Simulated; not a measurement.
# K4AgGe2, PBE with spin-orbit coupling: a self-consistent calculation at fixed positions

Program: an electronic-structure code (development build), plane waves with its own PAW datasets. The cell is a crystal's, with a point defect. It was generated, and needn't be a real material.

## Input

Lengths are in Å, energies in eV and positions fractional. Keys for the starting density, mixing and convergence are left out.

```yaml
crystal:
  lattice:
    - [4.828446, 4.127193, -0.061721]
    - [4.756005, -4.035965, 0.166263]
    - [-0.062885, 0.172707, -6.247808]
  atoms:
    - { symbol: K, position: [0.645459, 0.983329, 0.759856] }
    - { symbol: K, position: [0.317084, 0.05254, 0.236157] }
    - { symbol: K, position: [0.976445, 0.660161, 0.251094] }
    - { symbol: K, position: [0.042942, 0.296766, 0.746922] }
    - { symbol: Ag, position: [0.479065, 0.534173, 0.5261] }
    - { symbol: Ge, position: [0.247736, 0.758332, 0.743017] }
    - { symbol: Ge, position: [0.782745, 0.24374, 0.211994] }
kpoints:
  mp_grid: { grid: [3, 3, 3], shift: [0.0, 0.0, 0.0] }
magnetization:
  noncollinear: true
  spin_orbit: true
scf:
  occupations: { method: fermi_dirac }
hamiltonian:
  pseudopotentials: { kind: paw_fr }
  xc: pbe
basis:
  ecutwfc: 420
```

## Result

- Free energy: -22332.6451 eV per cell, -3190.3779 eV per atom (its zero depends on the PAW datasets)
- Energy extrapolated to zero smearing: -22332.5017 eV per cell
- Valence electrons: 83
- k-points at the start of the run: 14
- Spin: spinor wavefunctions, with every site's spin moment under 0.01 μB

Electrons near each atom are the smooth valence density's integral over a sphere (radii in Å: K 1.40, Ag 1.40, Ge 1.40). The spheres may overlap, only waves up to 11 Å⁻¹ are summed, and the values aren't ionic charges.

| Atom | Electrons |
|---|---|
| K 1 | 7.87 |
| K 2 | 7.85 |
| K 3 | 7.88 |
| K 4 | 7.85 |
| Ag 5 | 18.14 |
| Ge 6 | 12.93 |
| Ge 7 | 12.63 |

Long-wave Fourier components of the smooth valence density, as its integral over the cell times exp(-iG·r), in electrons:

| h k l | d, Å | Re | Im |
|---|---|---|---|
| 1 0 0 | 6.269 | -7.19 | -4.32 |
| 0 0 1 | 6.239 | -13.6 | 3.16 |
| 0 1 0 | 6.151 | -7.20 | 1.14 |
| 1 1 0 | 4.791 | 22.4 | -4.43 |
| 0 1 -1 | 4.509 | 30.7 | -6.26 |
| 1 0 1 | 4.487 | 29.9 | -1.10 |
| 1 0 -1 | 4.360 | 0.52 | 11.1 |
| 0 1 1 | 4.263 | 1.57 | -6.88 |
| 1 -1 0 | 4.076 | -14.6 | 6.74 |
| 1 1 -1 | 3.840 | -12.5 | -2.78 |
| 1 1 1 | 3.761 | -12.8 | 4.21 |
| 1 -1 1 | 3.503 | -34.0 | -3.04 |
| 1 -1 -1 | 3.329 | 3.67 | -5.45 |
| 2 0 0 | 3.135 | -1.55 | 4.73 |

A later search on this cell and these settings reached a state 9.4 meV per atom lower, so the state above isn't the ground state.
